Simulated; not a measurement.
# Rh2LuGe2, PBE +U with spin-orbit coupling: a self-consistent calculation at fixed positions

Program: an electronic-structure code (development build), plane waves with its own PAW datasets. The cell is a known structure type with other elements put in, then strained and with its atoms displaced. It was generated, and needn't be a real material.

## Input

Lengths are in Å, energies in eV and positions fractional. Keys for the starting density, mixing and convergence are left out.

```yaml
crystal:
  lattice:
    - [-4.1e-05, 4.109534, -1.6e-05]
    - [4.109573, -4.1e-05, -3.5e-05]
    - [2.05481, 2.054766, -5.133042]
  atoms:
    - { symbol: Rh, position: [0.838913, 0.233934, 0.468479], spin: 1, spin_axis: [0.34836, 0.34835, -0.87023] }
    - { symbol: Rh, position: [0.209245, 0.74203, 0.507682], spin: 1, spin_axis: [0.34836, 0.34835, -0.87023] }
    - { symbol: Lu, position: [0.965693, 0.95833, 0.984184] }
    - { symbol: Ge, position: [0.480097, 0.435334, 0.203726] }
    - { symbol: Ge, position: [0.550207, 0.631643, 0.736389] }
kpoints:
  mp_grid: { grid: [5, 5, 4], shift: [0.0, 0.0, 0.5] }
magnetization:
  noncollinear: true
  spin_orbit: true
scf:
  occupations: { method: fermi_dirac }
hamiltonian:
  pseudopotentials: { kind: paw_fr }
  xc: pbe
  hubbard:
    projectors: all-electron-ortho-atomic
    sites: [{ species: Rh, l: d, u_eff: 3.33 }]
basis:
  ecutwfc: 420
```

## Result

- Free energy: -36147.2179 eV per cell, -7229.4436 eV per atom (its zero depends on the PAW datasets)
- Energy extrapolated to zero smearing: -36147.1735 eV per cell
- Valence electrons: 87
- k-points at the start of the run: 100
- Spin: spinor wavefunctions, with every site's spin moment under 0.01 μB

Electrons near each atom are the smooth valence density's integral over a sphere (radii in Å: Rh 1.40, Lu 1.40, Ge 1.40). The spheres may overlap, only waves up to 11 Å⁻¹ are summed, and the values aren't ionic charges.

| Atom | Electrons |
|---|---|
| Rh 1 | 16.55 |
| Rh 2 | 16.63 |
| Lu 3 | 22.88 |
| Ge 4 | 13.35 |
| Ge 5 | 13.47 |

Eigenvalues of the Hubbard occupation matrices (spin and orbital together):

- Rh 1 4d: 0.78 0.78 0.84 0.84 0.85 0.85 0.88 0.88 0.90 0.90
- Rh 2 4d: 0.80 0.80 0.83 0.83 0.85 0.85 0.88 0.88 0.90 0.90

Long-wave Fourier components of the smooth valence density, as the integral over the cell of the density times exp(-iG·r), in electrons:

| h k l | d, Å | Re | Im |
|---|---|---|---|
| 0 0 1 | 5.133 | -4.82 | 0.44 |
| 0 1 1 | 3.815 | -0.02 | 6.64 |
| 1 0 1 | 3.815 | 4.42 | 5.96 |
| 0 1 0 | 3.815 | 1.91 | 8.80 |
| 1 0 0 | 3.815 | 7.72 | 4.67 |
| 1 -1 0 | 2.906 | 15.6 | 5.56 |
| 1 1 1 | 2.906 | 8.92 | 7.40 |
| 0 1 2 | 2.630 | 31.0 | 10.2 |
| 1 0 2 | 2.630 | 33.0 | 10.9 |
| 1 0 -1 | 2.630 | 8.20 | 3.43 |
| 0 1 -1 | 2.630 | 25.4 | -0.81 |
| 0 0 2 | 2.567 | 16.9 | -0.66 |
| 1 -1 -1 | 2.529 | 38.3 | -7.43 |
| 1 -1 1 | 2.529 | 27.7 | -3.38 |

This state isn't known to be the ground state.
